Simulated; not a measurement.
# Na2Ce2Se4, PBE +U: a self-consistent calculation at fixed positions

Program: an electronic-structure code (development build), plane waves with its own PAW datasets. The cell is a known structure type with other elements put in, at an estimated volume. It was generated, and needn't be a real material.

## Input

Lengths are in Å, energies in eV and positions fractional. Keys for the starting density, mixing and convergence are left out.

```yaml
crystal:
  lattice:
    - [2.079814, 3.602341, 0.0]
    - [-4.159628, 7.204682, 0.0]
    - [0.0, -2.401557, 7.099502]
  atoms:
    - { symbol: Na, position: [0.0, 0.0, 0.0], spin: 0.0 }
    - { symbol: Na, position: [0.0, 0.5, 0.0], spin: 0.0 }
    - { symbol: Ce, position: [0.5, 0.25, 0.5], spin: 1.0 }
    - { symbol: Ce, position: [0.5, 0.75, 0.5], spin: 1.0 }
    - { symbol: Se, position: [0.24238, 0.12119, 0.72714], spin: 0.0 }
    - { symbol: Se, position: [0.24238, 0.62119, 0.72714], spin: 0.0 }
    - { symbol: Se, position: [0.75762, 0.37881, 0.27286], spin: 0.0 }
    - { symbol: Se, position: [0.75762, 0.87881, 0.27286], spin: 0.0 }
kpoints:
  mp_grid: { grid: [5, 3, 3], shift: [0.0, 0.0, 0.0] }
magnetization:
  spin_polarized: true
scf:
  occupations: { method: gaussian, width: 0.0291 }
  lower_state_search: full
hamiltonian:
  pseudopotentials: { kind: paw }
  xc: pbe
  hubbard:
    projectors: all-electron-ortho-atomic
    sites: [{ species: Ce, l: f, u_eff: 6.27 }]
    double_counting: amf
basis:
  ecutwfc: 420
```

## Result

- Free energy: -38018.1432 eV per cell, -4752.2679 eV per atom (its zero depends on the PAW datasets)
- Energy extrapolated to zero smearing: -38018.1432 eV per cell
- Valence electrons: 106
- k-points at the start of the run: 23 (the crystal's symmetry wasn't imposed)
- Spin: collinear
- Total spin moment of the cell: about 0.0 μB

Electrons near each atom are the smooth valence density's integral over a sphere (radii in Å: Na 1.40, Ce 1.40, Se 1.40). The spheres may overlap, only waves up to 11 Å⁻¹ are summed, and the values aren't ionic charges. The spin moments are the program's own, from other spheres that don't overlap.

| Atom | Electrons | Spin moment, μB |
|---|---|---|
| Na 1 | 8.25 | 0.00 |
| Na 2 | 8.25 | 0.00 |
| Ce 3 | 9.38 | 0.95 |
| Ce 4 | 9.38 | -0.95 |
| Se 5 | 15.14 | 0.00 |
| Se 6 | 15.14 | 0.00 |
| Se 7 | 15.14 | 0.00 |
| Se 8 | 15.14 | 0.00 |

Long-wave Fourier components of the smooth valence density, as its integral over the cell times exp(-iG·r), in electrons:

| h k l | d, Å | Re | Im |
|---|---|---|---|
| 0 0 1 | 7.099 | -11.6 | 0.00 |
| 0 2 0 | 3.552 | 4.74 | 0.00 |
| 1 0 0 | 3.552 | 4.74 | 0.00 |
| 1 2 -1 | 3.552 | 4.74 | 0.00 |
| 0 0 2 | 3.550 | -20.5 | 0.00 |
| 0 2 -1 | 3.412 | -22.0 | 0.00 |
| 1 0 -1 | 3.412 | -22.0 | 0.00 |
| 1 2 0 | 3.412 | -22.0 | 0.00 |
| 1 0 1 | 2.984 | 65.3 | 0.00 |
| 0 2 1 | 2.984 | 65.3 | 0.00 |
| 1 2 -2 | 2.984 | 65.3 | 0.00 |
| 1 2 1 | 2.751 | 14.7 | 0.00 |
| 1 0 -2 | 2.751 | 14.7 | 0.00 |
| 0 2 -2 | 2.751 | 14.7 | 0.00 |

This state isn't known to be the ground state. An open f shell has many self-consistent states, and a run often ends in a higher one.
